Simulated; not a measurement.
# CuZr2Si3, r2SCAN +U: a self-consistent calculation at fixed positions

Program: an electronic-structure code (development build), plane waves with its own PAW datasets. The cell is a known structure type with other elements put in, then strained and with its atoms displaced. It was generated, and needn't be a real material.

## Input

Lengths are in Å, energies in eV and positions fractional. Keys for the starting density, mixing and convergence are left out.

```yaml
crystal:
  lattice:
    - [3.627337, -0.162996, 0.035465]
    - [-0.162996, 3.525661, -0.005861]
    - [0.078276, -0.012937, 7.821454]
  atoms:
    - { symbol: Cu, position: [0.978614, 0.967141, 0.996853] }
    - { symbol: Zr, position: [0.00321, 0.525856, 0.734692] }
    - { symbol: Zr, position: [0.509858, 0.983078, 0.268918] }
    - { symbol: Si, position: [0.500868, 0.469579, 0.002821] }
    - { symbol: Si, position: [0.007749, 0.470271, 0.385343] }
    - { symbol: Si, position: [0.524652, 0.012853, 0.623118] }
kpoints:
  mp_grid: { grid: [5, 5, 3], shift: [0.0, 0.0, 0.0] }
magnetization:
  spin_polarized: false
scf:
  occupations: { method: tetrahedron }
  lower_state_search: "off"
hamiltonian:
  pseudopotentials: { kind: paw }
  xc: r2scan
  hubbard:
    projectors: all-electron-ortho-atomic
    sites: [{ species: Cu, l: d, u: 4.18, j: 0.85 }]
basis:
  ecutwfc: 500
```

## Result

- Free energy: -16937.7164 eV per cell, -2822.9527 eV per atom (its zero depends on the PAW datasets)
- Valence electrons: 55
- k-points at the start of the run: 38
- Spin: not polarised

Electrons near each atom are the smooth valence density's integral over a sphere (radii in Å: Cu 1.40, Zr 1.40, Si 1.40). The spheres may overlap, only waves up to 11 Å⁻¹ are summed, and the values aren't ionic charges.

| Atom | Electrons |
|---|---|
| Cu 1 | 18.88 |
| Zr 2 | 10.30 |
| Zr 3 | 10.26 |
| Si 4 | 3.53 |
| Si 5 | 3.46 |
| Si 6 | 3.46 |

Eigenvalues of the Hubbard occupation matrices (for one spin):

- Cu 1 3d: 0.95 0.97 0.98 0.98 0.98

Long-wave Fourier components of the smooth valence density, as its integral over the cell times exp(-iG·r), in electrons:

| h k l | d, Å | Re | Im |
|---|---|---|---|
| 0 0 1 | 7.820 | 14.3 | 0.46 |
| 0 0 2 | 3.910 | 3.14 | 0.90 |
| 1 0 0 | 3.615 | 13.9 | 2.63 |
| 0 1 0 | 3.515 | 13.7 | 4.30 |
| 1 0 1 | 3.306 | 14.0 | 13.4 |
| 1 0 -1 | 3.257 | 13.4 | -9.45 |
| 0 1 -1 | 3.208 | 13.8 | 13.4 |
| 0 1 1 | 3.204 | 12.7 | -7.51 |
| 1 0 2 | 2.681 | 13.0 | 1.48 |
| 1 -1 0 | 2.643 | 3.11 | -0.78 |
| 1 0 -2 | 2.629 | 13.0 | 1.82 |
| 0 1 -2 | 2.616 | 12.7 | 0.05 |
| 0 1 2 | 2.611 | 12.6 | 2.75 |
| 0 0 3 | 2.607 | 18.4 | 0.58 |

This state isn't known to be the ground state.
